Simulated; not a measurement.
# SnTl2Cl6, PBE: a self-consistent calculation at fixed positions

Program: an electronic-structure code (development build), plane waves with its own PAW datasets. The cell matches entry 1010177 of the Crystallography Open Database, at 0.979 times its volume per atom.

## Input

Lengths are in Å, energies in eV and positions fractional. Keys for the starting density, mixing and convergence are left out.

```yaml
crystal:
  lattice:
    - [0.0, 4.949313, 4.949313]
    - [4.949313, 0.0, 4.949313]
    - [4.949313, 4.949313, 0.0]
  atoms:
    - { symbol: Sn, position: [0.0, 0.0, 0.0] }
    - { symbol: Tl, position: [0.25, 0.25, 0.25] }
    - { symbol: Tl, position: [0.75, 0.75, 0.75] }
    - { symbol: Cl, position: [0.76, 0.24, 0.24] }
    - { symbol: Cl, position: [0.24, 0.76, 0.24] }
    - { symbol: Cl, position: [0.24, 0.76, 0.76] }
    - { symbol: Cl, position: [0.76, 0.24, 0.76] }
    - { symbol: Cl, position: [0.24, 0.24, 0.76] }
    - { symbol: Cl, position: [0.76, 0.76, 0.24] }
kpoints:
  mp_grid: { grid: [3, 3, 3], shift: [0.0, 0.0, 0.0] }
magnetization:
  spin_polarized: false
scf:
  occupations: { method: cold, width: 0.0461 }
  lower_state_search: "off"
hamiltonian:
  pseudopotentials: { kind: paw }
  xc: pbe
basis:
  ecutwfc: 420
```

## Result

- Free energy: -35398.3999 eV per cell, -3933.1555 eV per atom (its zero depends on the PAW datasets)
- Energy extrapolated to zero smearing: -35398.3999 eV per cell
- Valence electrons: 82
- k-points at the start of the run: 4
- Spin: not polarised

Electrons near each atom are the smooth valence density's integral over a sphere (radii in Å: Sn 1.40, Tl 1.40, Cl 1.28). The spheres may overlap, only waves up to 11 Å⁻¹ are summed, and the values aren't ionic charges.

| Atom | Electrons |
|---|---|
| Sn 1 | 12.52 |
| Tl 2 | 11.08 |
| Tl 3 | 11.08 |
| Cl 4 | 6.25 |
| Cl 5 | 6.25 |
| Cl 6 | 6.25 |
| Cl 7 | 6.25 |
| Cl 8 | 6.25 |
| Cl 9 | 6.25 |

Long-wave Fourier components of the smooth valence density, as its integral over the cell times exp(-iG·r), in electrons:

| h k l | d, Å | Re | Im |
|---|---|---|---|
| 0 0 1 | 5.715 | 13.7 | 0.00 |
| 0 1 0 | 5.715 | 13.7 | 0.00 |
| 1 0 0 | 5.715 | 13.7 | 0.00 |
| 1 1 1 | 5.715 | 13.7 | 0.00 |
| 0 1 1 | 4.949 | 2.10 | 0.00 |
| 1 0 1 | 4.949 | 2.10 | 0.00 |
| 1 1 0 | 4.949 | 2.10 | 0.00 |
| 0 1 -1 | 3.500 | 16.5 | 0.00 |
| 1 0 -1 | 3.500 | 16.5 | 0.00 |
| 1 1 2 | 3.500 | 16.5 | 0.00 |
| 1 2 1 | 3.500 | 16.5 | 0.00 |
| 1 -1 0 | 3.500 | 16.5 | 0.00 |
| 2 1 1 | 3.500 | 16.5 | 0.00 |
| 0 1 2 | 2.985 | 7.57 | 0.00 |

This state isn't known to be the ground state.
